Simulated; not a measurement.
# O2Na5SIr, r2SCAN: a self-consistent calculation at fixed positions

Program: an electronic-structure code (development build), plane waves with its own PAW datasets. The cell is a known structure type with other elements put in, at an estimated volume. It was generated, and needn't be a real material.

## Input

Lengths are in Å, energies in eV and positions fractional. Keys for the starting density, mixing and convergence are left out.

```yaml
crystal:
  lattice:
    - [4.639213, 0.0, 0.0]
    - [0.0, 4.639213, 0.0]
    - [0.0, 0.0, 8.243248]
  atoms:
    - { symbol: O, position: [0.0, 0.0, 0.2191] }
    - { symbol: O, position: [0.0, 0.0, 0.7809] }
    - { symbol: Na, position: [0.0, 0.5, 0.2575] }
    - { symbol: Na, position: [0.5, 0.0, 0.2575] }
    - { symbol: Na, position: [0.0, 0.5, 0.7425] }
    - { symbol: Na, position: [0.5, 0.0, 0.7425] }
    - { symbol: S, position: [0.5, 0.5, 0.5] }
    - { symbol: Na, position: [0.0, 0.0, 0.5] }
    - { symbol: Ir, position: [0.0, 0.0, 0.0] }
kpoints:
  mp_grid: { grid: [4, 4, 3], shift: [0.5, 0.5, 0.0] }
magnetization:
  spin_polarized: false
scf:
  occupations: { method: fermi_dirac }
  lower_state_search: "off"
hamiltonian:
  pseudopotentials: { kind: paw }
  xc: r2scan
basis:
  ecutwfc: 500
```

## Result

- Free energy: -21438.6218 eV per cell, -2382.0691 eV per atom (its zero depends on the PAW datasets)
- Energy extrapolated to zero smearing: -21438.4864 eV per cell
- Valence electrons: 80
- k-points at the start of the run: 6
- Spin: not polarised

Electrons near each atom are the smooth valence density's integral over a sphere (radii in Å: O 0.95, Na 1.40, S 1.32, Ir 1.40). The spheres may overlap, only waves up to 11 Å⁻¹ are summed, and the values aren't ionic charges.

| Atom | Electrons |
|---|---|
| O 1 | 5.79 |
| O 2 | 5.79 |
| Na 3 | 8.32 |
| Na 4 | 8.32 |
| Na 5 | 8.32 |
| Na 6 | 8.32 |
| S 7 | 5.25 |
| Na 8 | 8.32 |
| Ir 9 | 16.60 |

Long-wave Fourier components of the smooth valence density, as its integral over the cell times exp(-iG·r), in electrons:

| h k l | d, Å | Re | Im |
|---|---|---|---|
| 0 0 1 | 8.243 | 2.53 | 0.00 |
| 0 1 0 | 4.639 | 27.5 | 0.00 |
| 1 0 0 | 4.639 | 27.5 | 0.00 |
| 0 0 2 | 4.122 | -14.9 | 0.00 |
| 0 1 1 | 4.043 | 11.2 | 0.00 |
| 0 1 -1 | 4.043 | 11.2 | 0.00 |
| 1 0 1 | 4.043 | 11.2 | 0.00 |
| 1 0 -1 | 4.043 | 11.2 | 0.00 |
| 1 1 0 | 3.280 | 2.59 | 0.00 |
| 1 -1 0 | 3.280 | 2.59 | 0.00 |
| 0 1 2 | 3.081 | 5.50 | 0.00 |
| 0 1 -2 | 3.081 | 5.50 | 0.00 |
| 1 0 2 | 3.081 | 5.50 | 0.00 |
| 1 0 -2 | 3.081 | 5.50 | 0.00 |

This state isn't known to be the ground state.
